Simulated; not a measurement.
# PtCs2Br6, r2SCAN: a self-consistent calculation at fixed positions

Program: an electronic-structure code (development build), plane waves with its own PAW datasets. The cell is a known structure type with other elements put in, at an estimated volume. It was generated, and needn't be a real material.

## Input

Lengths are in Å, energies in eV and positions fractional. Keys for the starting density, mixing and convergence are left out.

```yaml
crystal:
  lattice:
    - [0.0, 5.359336, 5.359336]
    - [5.359336, 0.0, 5.359336]
    - [5.359336, 5.359336, 0.0]
  atoms:
    - { symbol: Pt, position: [0.0, 0.0, 0.0] }
    - { symbol: Cs, position: [0.25, 0.25, 0.25] }
    - { symbol: Cs, position: [0.75, 0.75, 0.75] }
    - { symbol: Br, position: [0.76, 0.24, 0.24] }
    - { symbol: Br, position: [0.24, 0.76, 0.24] }
    - { symbol: Br, position: [0.24, 0.76, 0.76] }
    - { symbol: Br, position: [0.76, 0.24, 0.76] }
    - { symbol: Br, position: [0.24, 0.24, 0.76] }
    - { symbol: Br, position: [0.76, 0.76, 0.24] }
kpoints:
  mp_grid: { grid: [3, 3, 3], shift: [0.0, 0.0, 0.0] }
magnetization:
  spin_polarized: false
scf:
  occupations: { method: gaussian, width: 0.031 }
  lower_state_search: "off"
hamiltonian:
  pseudopotentials: { kind: paw }
  xc: r2scan
basis:
  ecutwfc: 500
```

## Result

- Free energy: -40676.7060 eV per cell, -4519.6340 eV per atom (its zero depends on the PAW datasets)
- Energy extrapolated to zero smearing: -40676.7060 eV per cell
- Valence electrons: 78
- k-points at the start of the run: 4
- Spin: not polarised

Electrons near each atom are the smooth valence density's integral over a sphere (radii in Å: Pt 1.40, Cs 1.40, Br 1.40). The spheres may overlap, only waves up to 11 Å⁻¹ are summed, and the values aren't ionic charges.

| Atom | Electrons |
|---|---|
| Pt 1 | 16.77 |
| Cs 2 | 6.68 |
| Cs 3 | 6.68 |
| Br 4 | 6.05 |
| Br 5 | 6.05 |
| Br 6 | 6.05 |
| Br 7 | 6.05 |
| Br 8 | 6.05 |
| Br 9 | 6.05 |

Long-wave Fourier components of the smooth valence density, as its integral over the cell times exp(-iG·r), in electrons:

| h k l | d, Å | Re | Im |
|---|---|---|---|
| 0 0 1 | 6.188 | 17.9 | 0.00 |
| 0 1 0 | 6.188 | 17.9 | 0.00 |
| 1 0 0 | 6.188 | 17.9 | 0.00 |
| 1 1 1 | 6.188 | 17.9 | 0.00 |
| 0 1 1 | 5.359 | 13.4 | 0.00 |
| 1 0 1 | 5.359 | 13.4 | 0.00 |
| 1 1 0 | 5.359 | 13.4 | 0.00 |
| 0 1 -1 | 3.790 | 13.4 | 0.00 |
| 1 0 -1 | 3.790 | 13.4 | 0.00 |
| 1 1 2 | 3.790 | 13.4 | 0.00 |
| 1 2 1 | 3.790 | 13.4 | 0.00 |
| 1 -1 0 | 3.790 | 13.4 | 0.00 |
| 2 1 1 | 3.790 | 13.4 | 0.00 |
| 0 1 2 | 3.232 | 11.0 | 0.00 |

This state isn't known to be the ground state.
